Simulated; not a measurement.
# ZrSrSn4As4, PBE: a self-consistent calculation at fixed positions

Program: an electronic-structure code (development build), plane waves with its own PAW datasets. The cell is a crystal's, with a point defect. It was generated, and needn't be a real material.

## Input

Lengths are in Å, energies in eV and positions fractional. Keys for the starting density, mixing and convergence are left out.

```yaml
crystal:
  lattice:
    - [6.3368, 3.688549, -0.007759]
    - [-2.079743, 3.632216, 0.006065]
    - [2.097619, 1.235901, 8.677742]
  atoms:
    - { symbol: Zr, position: [0.979739, 0.03632, 0.032125] }
    - { symbol: Sr, position: [0.469037, 0.515898, 0.009589] }
    - { symbol: Sn, position: [0.290914, 0.464183, 0.627792] }
    - { symbol: Sn, position: [0.795995, 0.896027, 0.59688] }
    - { symbol: Sn, position: [0.190214, 0.961922, 0.371127] }
    - { symbol: Sn, position: [0.734166, 0.441876, 0.351522] }
    - { symbol: As, position: [0.076099, 0.47862, 0.21798] }
    - { symbol: As, position: [0.59036, 0.965605, 0.247663] }
    - { symbol: As, position: [0.381763, 0.999387, 0.806143] }
    - { symbol: As, position: [0.932417, 0.510683, 0.779133] }
kpoints:
  mp_grid: { grid: [3, 4, 2], shift: [0.5, 0.0, 0.5] }
magnetization:
  spin_polarized: false
scf:
  occupations: { method: fermi_dirac }
  lower_state_search: "off"
hamiltonian:
  pseudopotentials: { kind: paw }
  xc: pbe
basis:
  ecutwfc: 420
```

## Result

- Free energy: -51251.3093 eV per cell, -5125.1309 eV per atom (its zero depends on the PAW datasets)
- Energy extrapolated to zero smearing: -51251.2108 eV per cell
- Valence electrons: 138
- k-points at the start of the run: 12
- Spin: not polarised

Electrons near each atom are the smooth valence density's integral over a sphere (radii in Å: Zr 1.40, Sr 1.40, Sn 1.40, As 1.40). The spheres may overlap, only waves up to 11 Å⁻¹ are summed, and the values aren't ionic charges.

| Atom | Electrons |
|---|---|
| Zr 1 | 9.80 |
| Sr 2 | 8.08 |
| Sn 3 | 12.18 |
| Sn 4 | 12.13 |
| Sn 5 | 12.19 |
| Sn 6 | 12.38 |
| As 7 | 14.30 |
| As 8 | 14.14 |
| As 9 | 14.06 |
| As 10 | 14.03 |

Long-wave Fourier components of the smooth valence density, as its integral over the cell times exp(-iG·r), in electrons:

| h k l | d, Å | Re | Im |
|---|---|---|---|
| 0 0 1 | 8.680 | -6.21 | -6.52 |
| 1 0 0 | 7.061 | 8.70 | -2.20 |
| 1 0 1 | 6.383 | 7.56 | -6.01 |
| 1 0 -1 | 4.873 | -7.32 | -2.77 |
| 0 0 2 | 4.340 | -30.3 | 3.38 |
| 1 0 2 | 4.242 | -0.07 | -4.36 |
| 0 1 0 | 4.185 | -0.07 | 3.33 |
| 0 1 1 | 3.774 | -2.84 | -7.58 |
| 0 1 -1 | 3.766 | 3.25 | -0.40 |
| 2 0 1 | 3.629 | -12.7 | 2.86 |
| 1 1 0 | 3.610 | -20.7 | -2.03 |
| 1 -1 0 | 3.591 | -12.7 | 1.10 |
| 2 0 0 | 3.531 | -0.39 | 5.55 |
| 1 1 1 | 3.512 | -3.80 | -13.7 |

This state isn't known to be the ground state.
